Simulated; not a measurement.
# Ni2ZrGa, r2SCAN: a self-consistent calculation at fixed positions

Program: an electronic-structure code (development build), plane waves with its own PAW datasets. The cell is a known structure type with other elements put in, at an estimated volume. It was generated, and needn't be a real material.

## Input

Lengths are in Å, energies in eV and positions fractional. Keys for the starting density, mixing and convergence are left out.

```yaml
crystal:
  lattice:
    - [0.0, 2.957452, 2.957452]
    - [2.957452, 0.0, 2.957452]
    - [2.957452, 2.957452, 0.0]
  atoms:
    - { symbol: Ni, position: [0.25, 0.25, 0.25] }
    - { symbol: Ni, position: [0.75, 0.75, 0.75] }
    - { symbol: Zr, position: [0.5, 0.5, 0.5] }
    - { symbol: Ga, position: [0.0, 0.0, 0.0] }
kpoints:
  mp_grid: { grid: [5, 5, 5], shift: [0.0, 0.0, 0.0] }
magnetization:
  spin_polarized: false
scf:
  occupations: { method: fermi_dirac }
  lower_state_search: "off"
hamiltonian:
  pseudopotentials: { kind: paw }
  xc: r2scan
basis:
  ecutwfc: 500
```

## Result

- Free energy: -19677.9112 eV per cell, -4919.4778 eV per atom (its zero depends on the PAW datasets)
- Energy extrapolated to zero smearing: -19677.8603 eV per cell
- Valence electrons: 61
- k-points at the start of the run: 10
- Spin: not polarised

Electrons near each atom are the smooth valence density's integral over a sphere (radii in Å: Ni 1.38, Zr 1.40, Ga 1.40). The spheres may overlap, only waves up to 11 Å⁻¹ are summed, and the values aren't ionic charges.

| Atom | Electrons |
|---|---|
| Ni 1 | 18.15 |
| Ni 2 | 18.15 |
| Zr 3 | 10.48 |
| Ga 4 | 12.71 |

Long-wave Fourier components of the smooth valence density, as its integral over the cell times exp(-iG·r), in electrons:

| h k l | d, Å | Re | Im |
|---|---|---|---|
| 0 0 1 | 3.415 | 2.92 | 0.00 |
| 0 1 0 | 3.415 | 2.92 | 0.00 |
| 1 0 0 | 3.415 | 2.92 | 0.00 |
| 1 1 1 | 3.415 | 2.92 | 0.00 |
| 0 1 1 | 2.958 | -12.3 | 0.00 |
| 1 0 1 | 2.958 | -12.3 | 0.00 |
| 1 1 0 | 2.958 | -12.3 | 0.00 |
| 1 2 1 | 2.091 | 32.3 | 0.00 |
| 2 1 1 | 2.091 | 32.3 | 0.00 |
| 0 1 -1 | 2.091 | 32.3 | 0.00 |
| 1 0 -1 | 2.091 | 32.3 | 0.00 |
| 1 1 2 | 2.091 | 32.3 | 0.00 |
| 1 -1 0 | 2.091 | 32.3 | 0.00 |
| 0 1 2 | 1.783 | 3.87 | 0.00 |

This state isn't known to be the ground state.
